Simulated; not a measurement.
# Ni4Si4, r2SCAN: a self-consistent calculation at fixed positions

Program: an electronic-structure code (development build), plane waves with its own PAW datasets. The cell is a known structure type with other elements put in, then strained and with its atoms displaced. It was generated, and needn't be a real material.

## Input

Lengths are in Å, energies in eV and positions fractional. Keys for the starting density, mixing and convergence are left out.

```yaml
crystal:
  lattice:
    - [4.426905, 0.029294, -0.069502]
    - [0.029166, 4.447378, 0.048589]
    - [2.017004, 0.066798, 4.804663]
  atoms:
    - { symbol: Ni, position: [0.193716, 0.869478, 0.103721] }
    - { symbol: Ni, position: [0.266779, 0.306575, 0.409769] }
    - { symbol: Ni, position: [0.796796, 0.169204, 0.911022] }
    - { symbol: Ni, position: [0.676999, 0.627861, 0.632714] }
    - { symbol: Si, position: [0.230584, 0.873369, 0.575635] }
    - { symbol: Si, position: [0.308123, 0.353364, 0.866177] }
    - { symbol: Si, position: [0.777008, 0.131587, 0.403935] }
    - { symbol: Si, position: [0.712418, 0.645725, 0.103417] }
kpoints:
  mp_grid: { grid: [5, 4, 4], shift: [0.0, 0.0, 0.0] }
magnetization:
  spin_polarized: false
scf:
  occupations: { method: gaussian, width: 0.2992 }
  lower_state_search: "off"
hamiltonian:
  pseudopotentials: { kind: paw }
  xc: r2scan
basis:
  ecutwfc: 500
```

## Result

- Free energy: -25938.9554 eV per cell, -3242.3694 eV per atom (its zero depends on the PAW datasets)
- Energy extrapolated to zero smearing: -25938.8784 eV per cell
- Valence electrons: 88
- k-points at the start of the run: 42
- Spin: not polarised

Electrons near each atom are the smooth valence density's integral over a sphere (radii in Å: Ni 1.38, Si 1.40). The spheres may overlap, only waves up to 11 Å⁻¹ are summed, and the values aren't ionic charges.

| Atom | Electrons |
|---|---|
| Ni 1 | 18.06 |
| Ni 2 | 18.20 |
| Ni 3 | 18.10 |
| Ni 4 | 18.20 |
| Si 5 | 3.89 |
| Si 6 | 3.95 |
| Si 7 | 3.79 |
| Si 8 | 3.57 |

Long-wave Fourier components of the smooth valence density, as its integral over the cell times exp(-iG·r), in electrons:

| h k l | d, Å | Re | Im |
|---|---|---|---|
| 0 0 1 | 4.835 | 1.43 | 2.13 |
| 0 1 0 | 4.446 | 2.36 | -5.75 |
| 1 0 0 | 4.109 | 0.74 | -1.16 |
| 1 0 1 | 3.937 | -17.7 | -0.29 |
| 0 1 1 | 3.309 | 20.2 | -4.95 |
| 0 1 -1 | 3.237 | 22.9 | 9.30 |
| 1 1 0 | 3.023 | 9.62 | -9.27 |
| 1 -1 0 | 3.012 | 11.3 | -3.33 |
| 1 1 1 | 2.980 | 39.9 | 4.32 |
| 1 -1 1 | 2.916 | -37.4 | -0.06 |
| 1 0 -1 | 2.677 | 38.9 | 8.52 |
| 1 0 2 | 2.537 | 3.19 | -0.78 |
| 0 0 2 | 2.417 | 12.9 | -1.78 |
| 1 -1 -1 | 2.304 | -20.9 | -2.42 |

This state isn't known to be the ground state.
